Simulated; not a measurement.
# AgMn3N, PBE +U with spin-orbit coupling: a self-consistent calculation at fixed positions

Program: an electronic-structure code (development build), plane waves with its own PAW datasets. The cell is a known structure type with other elements put in, at an estimated volume. It was generated, and needn't be a real material.

## Input

Lengths are in Å, energies in eV and positions fractional. Keys for the starting density, mixing and convergence are left out.

```yaml
crystal:
  lattice:
    - [4.15061, 0.0, 0.0]
    - [0.0, 4.15061, 0.0]
    - [0.0, 0.0, 4.15061]
  atoms:
    - { symbol: Ag, position: [0.0, 0.0, 0.0] }
    - { symbol: Mn, position: [0.0, 0.5, 0.5] }
    - { symbol: Mn, position: [0.5, 0.0, 0.5] }
    - { symbol: Mn, position: [0.5, 0.5, 0.0] }
    - { symbol: "N", position: [0.5, 0.5, 0.5] }
kpoints:
  mp_grid: { grid: [4, 4, 4], shift: [0.0, 0.0, 0.0] }
magnetization:
  noncollinear: true
  spin_orbit: true
scf:
  occupations: { method: fermi_dirac }
hamiltonian:
  pseudopotentials: { kind: paw_fr }
  xc: pbe
  hubbard:
    projectors: all-electron-ortho-atomic
    sites: [{ species: Ag, l: d, u_eff: 5.68 }]
basis:
  ecutwfc: 420
```

## Result

- Free energy: -19670.7797 eV per cell, -3934.1559 eV per atom (its zero depends on the PAW datasets)
- Energy extrapolated to zero smearing: -19670.5922 eV per cell
- Valence electrons: 69
- k-points at the start of the run: 10
- Spin: spinor wavefunctions, with every site's spin moment under 0.01 μB

Electrons near each atom are the smooth valence density's integral over a sphere (radii in Å: Ag 1.40, Mn 1.40, N 1.02). The spheres may overlap, only waves up to 11 Å⁻¹ are summed, and the values aren't ionic charges.

| Atom | Electrons |
|---|---|
| Ag 1 | 18.13 |
| Mn 2 | 14.38 |
| Mn 3 | 14.38 |
| Mn 4 | 14.38 |
| N 5 | 4.87 |

Eigenvalues of the Hubbard occupation matrices (spin and orbital together):

- Ag 1 4d: 0.98 0.98 0.99 0.99 0.99 0.99 0.99 0.99 0.99 0.99

Long-wave Fourier components of the smooth valence density, as its integral over the cell times exp(-iG·r), in electrons:

| h k l | d, Å | Re | Im |
|---|---|---|---|
| 0 0 1 | 4.151 | -0.93 | 0.00 |
| 0 1 0 | 4.151 | -0.93 | 0.00 |
| 1 0 0 | 4.151 | -0.93 | 0.00 |
| 0 1 1 | 2.935 | 5.47 | 0.00 |
| 0 1 -1 | 2.935 | 5.47 | 0.00 |
| 1 0 1 | 2.935 | 5.47 | 0.00 |
| 1 0 -1 | 2.935 | 5.47 | 0.00 |
| 1 1 0 | 2.935 | 5.47 | 0.00 |
| 1 -1 0 | 2.935 | 5.47 | 0.00 |
| 1 1 1 | 2.396 | 34.1 | 0.00 |
| 1 1 -1 | 2.396 | 34.1 | 0.00 |
| 1 -1 1 | 2.396 | 34.1 | 0.00 |
| 1 -1 -1 | 2.396 | 34.1 | 0.00 |
| 0 0 2 | 2.075 | 34.2 | 0.00 |

A later search on this cell and these settings reached a state 575 meV per atom lower, so the state above isn't the ground state.
